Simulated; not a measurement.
# Ga26Cu13, r2SCAN: a self-consistent calculation at fixed positions

Program: an electronic-structure code (development build), plane waves with its own PAW datasets. The cell is a slab in vacuum. It was generated, and needn't be a real material.

## Input

Lengths are in Å, energies in eV and positions fractional. Keys for the starting density, mixing and convergence are left out.

```yaml
crystal:
  lattice:
    - [2.855688, 0.0, 0.0]
    - [0.026993, 2.816214, 0.0]
    - [0.0, 0.0, 87.674865]
  atoms:
    - { symbol: Ga, position: [0.543237, 0.513503, 0.053384] }
    - { symbol: Ga, position: [0.558191, 0.556303, 0.119568] }
    - { symbol: Ga, position: [0.577708, 0.575605, 0.185908] }
    - { symbol: Ga, position: [0.632207, 0.588471, 0.252353] }
    - { symbol: Ga, position: [0.674125, 0.625248, 0.320014] }
    - { symbol: Ga, position: [0.688857, 0.67031, 0.385545] }
    - { symbol: Ga, position: [0.716291, 0.689982, 0.452691] }
    - { symbol: Ga, position: [0.753219, 0.721981, 0.518573] }
    - { symbol: Ga, position: [0.791151, 0.724695, 0.585362] }
    - { symbol: Ga, position: [0.817294, 0.756884, 0.651988] }
    - { symbol: Ga, position: [0.854369, 0.791666, 0.719272] }
    - { symbol: Ga, position: [0.889267, 0.819469, 0.785782] }
    - { symbol: Ga, position: [0.913114, 0.847698, 0.851478] }
    - { symbol: Ga, position: [0.512311, 0.498016, 0.01374] }
    - { symbol: Ga, position: [0.535829, 0.534936, 0.080221] }
    - { symbol: Ga, position: [0.575218, 0.568552, 0.146986] }
    - { symbol: Ga, position: [0.601918, 0.594545, 0.213533] }
    - { symbol: Ga, position: [0.643352, 0.611038, 0.280143] }
    - { symbol: Ga, position: [0.667571, 0.638414, 0.346064] }
    - { symbol: Ga, position: [0.704441, 0.661643, 0.413051] }
    - { symbol: Ga, position: [0.750766, 0.701935, 0.480004] }
    - { symbol: Ga, position: [0.764632, 0.719283, 0.546562] }
    - { symbol: Ga, position: [0.79703, 0.743863, 0.612491] }
    - { symbol: Ga, position: [0.832299, 0.762559, 0.679278] }
    - { symbol: Ga, position: [0.874958, 0.813817, 0.746035] }
    - { symbol: Ga, position: [0.914477, 0.823565, 0.812605] }
    - { symbol: Cu, position: [0.022309, 0.011149, 0.033203] }
    - { symbol: Cu, position: [0.03392, 0.044241, 0.099383] }
    - { symbol: Cu, position: [0.072133, 0.072113, 0.166509] }
    - { symbol: Cu, position: [0.112255, 0.084949, 0.233423] }
    - { symbol: Cu, position: [0.162533, 0.116993, 0.299658] }
    - { symbol: Cu, position: [0.168365, 0.154441, 0.366448] }
    - { symbol: Cu, position: [0.22401, 0.185109, 0.433085] }
    - { symbol: Cu, position: [0.249777, 0.211969, 0.499461] }
    - { symbol: Cu, position: [0.275508, 0.233652, 0.565591] }
    - { symbol: Cu, position: [0.308224, 0.264645, 0.632478] }
    - { symbol: Cu, position: [0.35968, 0.294611, 0.699221] }
    - { symbol: Cu, position: [0.377092, 0.315433, 0.76544] }
    - { symbol: Cu, position: [0.427019, 0.328241, 0.831947] }
kpoints:
  mp_grid: { grid: [6, 6, 1], shift: [0.5, 0.0, 0.0] }
magnetization:
  spin_polarized: false
scf:
  occupations: { method: fermi_dirac, width: 0.0422 }
  lower_state_search: "off"
hamiltonian:
  pseudopotentials: { kind: paw }
  xc: r2scan
basis:
  ecutwfc: 500
```

## Result

- Free energy: -184753.5242 eV per cell, -4737.2699 eV per atom (its zero depends on the PAW datasets)
- Energy extrapolated to zero smearing: -184753.4849 eV per cell
- Valence electrons: 585
- k-points at the start of the run: 18
- Spin: not polarised

Electrons near each atom are the smooth valence density's integral over a sphere (radii in Å: Ga 1.40, Cu 1.40). The spheres may overlap, only waves up to 11 Å⁻¹ are summed, and the values aren't ionic charges.

| Atom | Electrons |
|---|---|
| Ga 1 | 12.08 |
| Ga 2 | 12.05 |
| Ga 3 | 12.10 |
| Ga 4 | 12.12 |
| Ga 5 | 12.10 |
| Ga 6 | 12.12 |
| Ga 7 | 12.10 |
| Ga 8 | 12.10 |
| Ga 9 | 12.09 |
| Ga 10 | 12.10 |
| Ga 11 | 12.09 |
| Ga 12 | 12.06 |
| Ga 13 | 11.88 |
| Ga 14 | 11.88 |
| Ga 15 | 12.13 |
| Ga 16 | 12.09 |
| Ga 17 | 12.07 |
| Ga 18 | 12.07 |
| Ga 19 | 12.11 |
| Ga 20 | 12.07 |
| Ga 21 | 12.12 |
| Ga 22 | 12.11 |
| Ga 23 | 12.08 |
| Ga 24 | 12.08 |
| Ga 25 | 12.13 |
| Ga 26 | 12.12 |
| Cu 27 | 18.61 |
| Cu 28 | 18.64 |
| Cu 29 | 18.68 |
| Cu 30 | 18.68 |
| Cu 31 | 18.61 |
| Cu 32 | 18.64 |
| Cu 33 | 18.63 |
| Cu 34 | 18.70 |
| Cu 35 | 18.68 |
| Cu 36 | 18.63 |
| Cu 37 | 18.59 |
| Cu 38 | 18.61 |
| Cu 39 | 18.67 |

Long-wave Fourier components of the smooth valence density, as its integral over the cell times exp(-iG·r), in electrons:

| h k l | d, Å | Re | Im |
|---|---|---|---|
| 0 0 1 | 87.675 | -80.8 | -36.2 |
| 0 0 2 | 43.837 | -53.7 | -60.6 |
| 0 0 3 | 29.225 | -21.2 | -66.9 |
| 0 0 4 | 21.919 | 7.18 | -56.2 |
| 0 0 5 | 17.535 | 20.2 | -33.3 |
| 0 0 6 | 14.613 | 18.6 | -12.9 |
| 0 0 7 | 12.525 | 5.17 | -1.31 |
| 0 0 8 | 10.959 | -7.80 | -0.71 |
| 0 0 9 | 9.742 | -15.8 | -12.1 |
| 0 0 10 | 8.768 | -13.6 | -23.8 |
| 0 0 11 | 7.970 | -0.24 | -30.2 |
| 0 0 12 | 7.306 | 14.2 | -27.3 |
| 0 0 13 | 6.744 | 20.8 | -22.1 |
| 0 0 14 | 6.263 | 21.0 | -10.8 |

This state isn't known to be the ground state.
